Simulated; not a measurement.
# Si4Ir4Ho2, revPBE: a self-consistent calculation at fixed positions

Program: an electronic-structure code (development build), plane waves with its own PAW datasets. The cell is strained, with displaced atoms. It was generated, and needn't be a real material.

## Input

Lengths are in Å, energies in eV and positions fractional. Keys for the starting density, mixing and convergence are left out.

```yaml
crystal:
  lattice:
    - [-2.099004, 1.974535, 4.863785]
    - [4.230479, -0.069907, 0.042631]
    - [1.95919, 6.016207, -4.960563]
  atoms:
    - { symbol: Si, position: [0.065659, 0.367998, 0.307962] }
    - { symbol: Si, position: [0.567069, 0.4184, 0.804208] }
    - { symbol: Si, position: [0.423433, 0.600545, 0.187079] }
    - { symbol: Si, position: [0.961601, 0.656751, 0.690796] }
    - { symbol: Ir, position: [0.13586, 0.258757, 0.642842] }
    - { symbol: Ir, position: [0.665534, 0.292358, 0.141336] }
    - { symbol: Ir, position: [0.389841, 0.711971, 0.859271] }
    - { symbol: Ir, position: [0.871278, 0.772297, 0.386769] }
    - { symbol: Ho, position: [0.027756, 0.002098, 0.030778] }
    - { symbol: Ho, position: [0.487383, 0.022887, 0.534614] }
kpoints:
  mp_grid: { grid: [4, 5, 3], shift: [0.0, 0.5, 0.0] }
magnetization:
  spin_polarized: false
scf:
  occupations: { method: fermi_dirac, width: 0.0722 }
  lower_state_search: "off"
hamiltonian:
  pseudopotentials: { kind: paw }
  xc: revpbe
basis:
  ecutwfc: 420
```

## Result

- Free energy: -72988.0088 eV per cell, -7298.8009 eV per atom (its zero depends on the PAW datasets)
- Energy extrapolated to zero smearing: -72987.5534 eV per cell
- Valence electrons: 126
- k-points at the start of the run: 31
- Spin: not polarised

Electrons near each atom are the smooth valence density's integral over a sphere (radii in Å: Si 1.40, Ir 1.40, Ho 1.40). The spheres may overlap, only waves up to 11 Å⁻¹ are summed, and the values aren't ionic charges.

| Atom | Electrons |
|---|---|
| Si 1 | 4.31 |
| Si 2 | 4.58 |
| Si 3 | 3.86 |
| Si 4 | 4.31 |
| Ir 5 | 16.42 |
| Ir 6 | 16.30 |
| Ir 7 | 16.54 |
| Ir 8 | 16.25 |
| Ho 9 | 18.99 |
| Ho 10 | 19.04 |

Long-wave Fourier components of the smooth valence density, as its integral over the cell times exp(-iG·r), in electrons:

| h k l | d, Å | Re | Im |
|---|---|---|---|
| 0 0 1 | 7.458 | -1.72 | 2.47 |
| 1 0 0 | 5.004 | 1.01 | -2.26 |
| 1 0 -1 | 4.907 | -20.4 | 8.25 |
| 0 1 0 | 3.911 | 20.8 | -2.16 |
| 1 -1 -1 | 3.855 | 29.7 | 5.80 |
| 0 0 2 | 3.729 | 17.4 | -12.4 |
| 1 -1 0 | 3.701 | 5.54 | -2.15 |
| 1 0 1 | 3.669 | 30.6 | -8.60 |
| 0 1 1 | 3.627 | -5.87 | -0.39 |
| 1 0 -2 | 3.556 | 3.99 | 1.12 |
| 0 1 -1 | 3.321 | -3.23 | 1.43 |
| 1 -1 -2 | 3.202 | 7.93 | -12.4 |
| 1 -1 1 | 2.953 | -8.78 | -0.75 |
| 0 1 2 | 2.855 | -8.53 | -6.78 |

This state isn't known to be the ground state.
